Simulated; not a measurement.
# P2Ni2Se6, PBE: a self-consistent calculation at fixed positions

Program: an electronic-structure code (development build), plane waves with its own PAW datasets. The cell is a known structure type with other elements put in, then strained and with its atoms displaced. It was generated, and needn't be a real material.

## Input

Lengths are in Å, energies in eV and positions fractional. Keys for the starting density, mixing and convergence are left out.

```yaml
crystal:
  lattice:
    - [6.215249, -0.008412, 0.028334]
    - [3.114911, -5.4724, 0.052775]
    - [2.066554, 0.045754, -6.761029]
  atoms:
    - { symbol: P, position: [0.037124, 0.990128, 0.831679] }
    - { symbol: P, position: [0.946709, 0.000636, 0.16087] }
    - { symbol: Ni, position: [0.376667, 0.300517, 0.993815] }
    - { symbol: Ni, position: [0.675533, 0.676824, 0.994573] }
    - { symbol: Se, position: [0.768282, 0.982971, 0.752279] }
    - { symbol: Se, position: [0.264661, 0.007498, 0.262128] }
    - { symbol: Se, position: [0.428373, 0.655051, 0.738925] }
    - { symbol: Se, position: [0.90729, 0.668435, 0.236433] }
    - { symbol: Se, position: [0.592881, 0.307485, 0.236009] }
    - { symbol: Se, position: [0.069513, 0.33504, 0.755375] }
kpoints:
  mp_grid: { grid: [4, 4, 3], shift: [0.5, 0.0, 0.0] }
magnetization:
  spin_polarized: false
scf:
  occupations: { method: fermi_dirac }
  lower_state_search: "off"
hamiltonian:
  pseudopotentials: { kind: paw }
  xc: pbe
basis:
  ecutwfc: 420
```

## Result

- Free energy: -46004.7917 eV per cell, -4600.4792 eV per atom (its zero depends on the PAW datasets)
- Energy extrapolated to zero smearing: -46004.6630 eV per cell
- Valence electrons: 142
- k-points at the start of the run: 24
- Spin: not polarised

Electrons near each atom are the smooth valence density's integral over a sphere (radii in Å: P 1.39, Ni 1.38, Se 1.40). The spheres may overlap, only waves up to 11 Å⁻¹ are summed, and the values aren't ionic charges.

| Atom | Electrons |
|---|---|
| P 1 | 5.45 |
| P 2 | 5.20 |
| Ni 3 | 17.24 |
| Ni 4 | 17.25 |
| Se 5 | 15.40 |
| Se 6 | 14.90 |
| Se 7 | 14.91 |
| Se 8 | 15.01 |
| Se 9 | 15.19 |
| Se 10 | 14.95 |

Long-wave Fourier components of the smooth valence density, as its integral over the cell times exp(-iG·r), in electrons:

| h k l | d, Å | Re | Im |
|---|---|---|---|
| 0 0 1 | 6.770 | 38.9 | 1.44 |
| 0 1 0 | 5.468 | -4.18 | -1.20 |
| 1 1 0 | 5.243 | -12.6 | 1.95 |
| 1 0 0 | 5.213 | -11.9 | 6.78 |
| 1 0 1 | 4.771 | -12.9 | 8.32 |
| 1 1 1 | 4.752 | -11.6 | 7.60 |
| 0 1 -1 | 4.284 | -7.73 | 1.42 |
| 0 1 1 | 4.224 | -12.6 | -5.22 |
| 1 1 -1 | 3.724 | -16.3 | 1.25 |
| 1 0 -1 | 3.694 | -14.3 | 3.38 |
| 0 0 2 | 3.385 | -42.5 | -0.74 |
| 1 0 2 | 3.249 | -14.5 | 0.72 |
| 1 1 2 | 3.230 | -10.7 | -1.84 |
| 1 2 0 | 3.118 | 29.5 | 0.32 |

This state isn't known to be the ground state.
